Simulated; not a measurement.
# Ca2Al2F10, r2SCAN: a self-consistent calculation at fixed positions

Program: an electronic-structure code (development build), plane waves with its own PAW datasets. The cell is strained, with displaced atoms. It was generated, and needn't be a real material.

## Input

Lengths are in Å, energies in eV and positions fractional. Keys for the starting density, mixing and convergence are left out.

```yaml
crystal:
  lattice:
    - [4.344971, 3.185536, 0.048099]
    - [4.334386, -3.170938, -0.0347]
    - [3.088576, -0.082061, -6.626997]
  atoms:
    - { symbol: Ca, position: [0.53804, 0.458204, 0.742021] }
    - { symbol: Ca, position: [0.455429, 0.547394, 0.252065] }
    - { symbol: Al, position: [0.001648, 0.011631, 0.997566] }
    - { symbol: Al, position: [0.999676, 0.995165, 0.501637] }
    - { symbol: F, position: [0.940582, 0.055934, 0.752135] }
    - { symbol: F, position: [0.051301, 0.939592, 0.253263] }
    - { symbol: F, position: [0.727407, 0.296862, 0.026881] }
    - { symbol: F, position: [0.707634, 0.266612, 0.470228] }
    - { symbol: F, position: [0.27678, 0.70657, 0.971463] }
    - { symbol: F, position: [0.298497, 0.724035, 0.524808] }
    - { symbol: F, position: [0.759015, 0.800412, 0.113096] }
    - { symbol: F, position: [0.208178, 0.239756, 0.387329] }
    - { symbol: F, position: [0.236528, 0.205484, 0.885057] }
    - { symbol: F, position: [0.799114, 0.756972, 0.610504] }
kpoints:
  mp_grid: { grid: [4, 4, 3], shift: [0.0, 0.5, 0.0] }
magnetization:
  spin_polarized: false
scf:
  occupations: { method: fermi_dirac, width: 0.0115 }
  lower_state_search: "off"
hamiltonian:
  pseudopotentials: { kind: paw }
  xc: r2scan
basis:
  ecutwfc: 500
```

## Result

- Free energy: -12848.9374 eV per cell, -917.7812 eV per atom (its zero depends on the PAW datasets)
- Energy extrapolated to zero smearing: -12848.9374 eV per cell
- Valence electrons: 96
- k-points at the start of the run: 24
- Spin: not polarised

Electrons near each atom are the smooth valence density's integral over a sphere (radii in Å: Ca 1.40, Al 1.40, F 0.96). The spheres may overlap, only waves up to 11 Å⁻¹ are summed, and the values aren't ionic charges.

| Atom | Electrons |
|---|---|
| Ca 1 | 8.54 |
| Ca 2 | 8.55 |
| Al 3 | 4.73 |
| Al 4 | 4.60 |
| F 5 | 6.84 |
| F 6 | 6.84 |
| F 7 | 6.81 |
| F 8 | 6.82 |
| F 9 | 6.80 |
| F 10 | 6.82 |
| F 11 | 6.81 |
| F 12 | 6.81 |
| F 13 | 6.84 |
| F 14 | 6.83 |

Long-wave Fourier components of the smooth valence density, as its integral over the cell times exp(-iG·r), in electrons:

| h k l | d, Å | Re | Im |
|---|---|---|---|
| 0 0 1 | 6.630 | -0.68 | -0.14 |
| 1 0 0 | 4.979 | -0.82 | 0.05 |
| 0 1 0 | 4.911 | -0.59 | 0.31 |
| 0 1 1 | 4.621 | 4.94 | -0.35 |
| 1 0 1 | 4.555 | -3.38 | 0.19 |
| 1 1 1 | 4.263 | 0.04 | -0.68 |
| 1 1 0 | 3.936 | 28.5 | 0.52 |
| 1 0 -1 | 3.581 | 2.80 | -0.03 |
| 0 1 -1 | 3.501 | -2.76 | 0.13 |
| 1 1 2 | 3.315 | 2.69 | -0.25 |
| 0 0 2 | 3.315 | 2.90 | 0.46 |
| 0 1 2 | 3.199 | 19.7 | 0.75 |
| 1 -1 0 | 3.177 | 21.1 | 1.04 |
| 1 0 2 | 3.138 | 19.8 | 0.86 |

This state isn't known to be the ground state.
